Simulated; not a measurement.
# Pt3Ti, HSE06: a self-consistent calculation at fixed positions

Program: an electronic-structure code (development build), plane waves with its own PAW datasets. The cell is a known structure type with other elements put in, at an estimated volume. It was generated, and needn't be a real material.

## Input

Lengths are in Å, energies in eV and positions fractional. Keys for the starting density, mixing and convergence are left out.

```yaml
crystal:
  lattice:
    - [4.004653, 0.0, 0.0]
    - [0.0, 4.004653, 0.0]
    - [0.0, 0.0, 4.004653]
  atoms:
    - { symbol: Pt, position: [0.0, 0.5, 0.5] }
    - { symbol: Pt, position: [0.5, 0.0, 0.5] }
    - { symbol: Pt, position: [0.5, 0.5, 0.0] }
    - { symbol: Ti, position: [0.0, 0.0, 0.0] }
kpoints:
  mp_grid: { grid: [3, 3, 3], shift: [0, 0, 0] }
magnetization:
  spin_polarized: false
scf:
  occupations: { method: fermi_dirac }
hamiltonian:
  pseudopotentials: { kind: paw }
  xc: hse06
basis:
  ecutwfc: 420
```

## Result

The hybrid ran on the mesh above. Its free energy and density were then corrected to a 5×5×5 mesh, by adding the change that a PBE run showed between the two meshes.

- Free energy: -40078.1425 eV per cell, -10019.5356 eV per atom (its zero depends on the PAW datasets)
- Valence electrons: 66
- k-points at the start of the run: 4
- Spin: not polarised

Electrons near each atom are the smooth valence density's integral over a sphere (radii in Å: Pt 1.40, Ti 1.40). The spheres may overlap, only waves up to 11 Å⁻¹ are summed, and the values aren't ionic charges.

| Atom | Electrons |
|---|---|
| Pt 1 | 17.06 |
| Pt 2 | 17.06 |
| Pt 3 | 17.06 |
| Ti 4 | 10.70 |

Long-wave Fourier components of the smooth valence density, as its integral over the cell times exp(-iG·r), in electrons:

| h k l | d, Å | Re | Im |
|---|---|---|---|
| 0 0 1 | 4.005 | -4.76 | 0.00 |
| 0 1 0 | 4.005 | -4.76 | 0.00 |
| 1 0 0 | 4.005 | -4.76 | 0.00 |
| 0 1 1 | 2.832 | -3.49 | 0.00 |
| 0 1 -1 | 2.832 | -3.49 | 0.00 |
| 1 0 1 | 2.832 | -3.49 | 0.00 |
| 1 0 -1 | 2.832 | -3.49 | 0.00 |
| 1 1 0 | 2.832 | -3.49 | 0.00 |
| 1 -1 0 | 2.832 | -3.49 | 0.00 |
| 1 1 1 | 2.312 | 29.5 | 0.00 |
| 1 1 -1 | 2.312 | 29.5 | 0.00 |
| 1 -1 1 | 2.312 | 29.5 | 0.00 |
| 1 -1 -1 | 2.312 | 29.5 | 0.00 |
| 0 0 2 | 2.002 | 23.8 | 0.00 |

This state isn't known to be the ground state.
